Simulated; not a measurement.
# B, PBE: a self-consistent calculation at fixed positions

Program: an electronic-structure code (development build), plane waves with its own PAW datasets. The system is an isolated atom, molecule or cluster in a periodic box.

## Input

Lengths are in Å, energies in eV and positions fractional. Keys for the starting density, mixing and convergence are left out.

```yaml
crystal:
  lattice:
    - [8.79091, 0.0, 0.0]
    - [0.0, 7.437538, 0.0]
    - [0.0, 0.0, 7.284242]
  atoms:
    - { symbol: B, position: [0.228573, 0.726546, 0.055537] }
kpoints:
  mp_grid: { grid: [1, 1, 1], shift: [0.0, 0.0, 0.0] }
magnetization:
  spin_polarized: false
scf:
  occupations: { method: fermi_dirac }
  lower_state_search: "off"
hamiltonian:
  pseudopotentials: { kind: paw }
  xc: pbe
basis:
  ecutwfc: 420
```

## Result

- Free energy: -149.4732 eV per cell, -149.4732 eV per atom (its zero depends on the PAW datasets)
- Energy extrapolated to zero smearing: -149.3382 eV per cell
- Valence electrons: 3
- k-points at the start of the run: 1
- Spin: not polarised

Electrons near each atom are the smooth valence density's integral over a sphere (radii in Å: B 1.15). The spheres may overlap, only waves up to 11 Å⁻¹ are summed, and the values aren't ionic charges.

| Atom | Electrons |
|---|---|
| B 1 | 1.88 |

Long-wave Fourier components of the smooth valence density, as its integral over the cell times exp(-iG·r), in electrons:

| h k l | d, Å | Re | Im |
|---|---|---|---|
| 1 0 0 | 8.791 | 0.35 | -2.62 |
| 0 1 0 | 7.438 | -0.37 | 2.50 |
| 0 0 1 | 7.284 | 2.36 | -0.86 |
| 1 1 0 | 5.678 | 2.16 | 0.62 |
| 1 -1 0 | 5.678 | -2.24 | 0.03 |
| 1 0 1 | 5.609 | -0.47 | -2.18 |
| 1 0 -1 | 5.609 | 1.04 | -1.97 |
| 0 1 1 | 5.204 | 0.43 | 2.09 |
| 0 1 -1 | 5.204 | -1.02 | 1.88 |
| 1 1 1 | 4.478 | 1.90 | -0.13 |
| 1 1 -1 | 4.478 | 1.54 | 1.12 |
| 1 -1 1 | 4.478 | -1.78 | 0.67 |
| 1 -1 -1 | 4.478 | -1.80 | -0.63 |
| 2 0 0 | 4.396 | -1.79 | -0.49 |

This state isn't known to be the ground state.
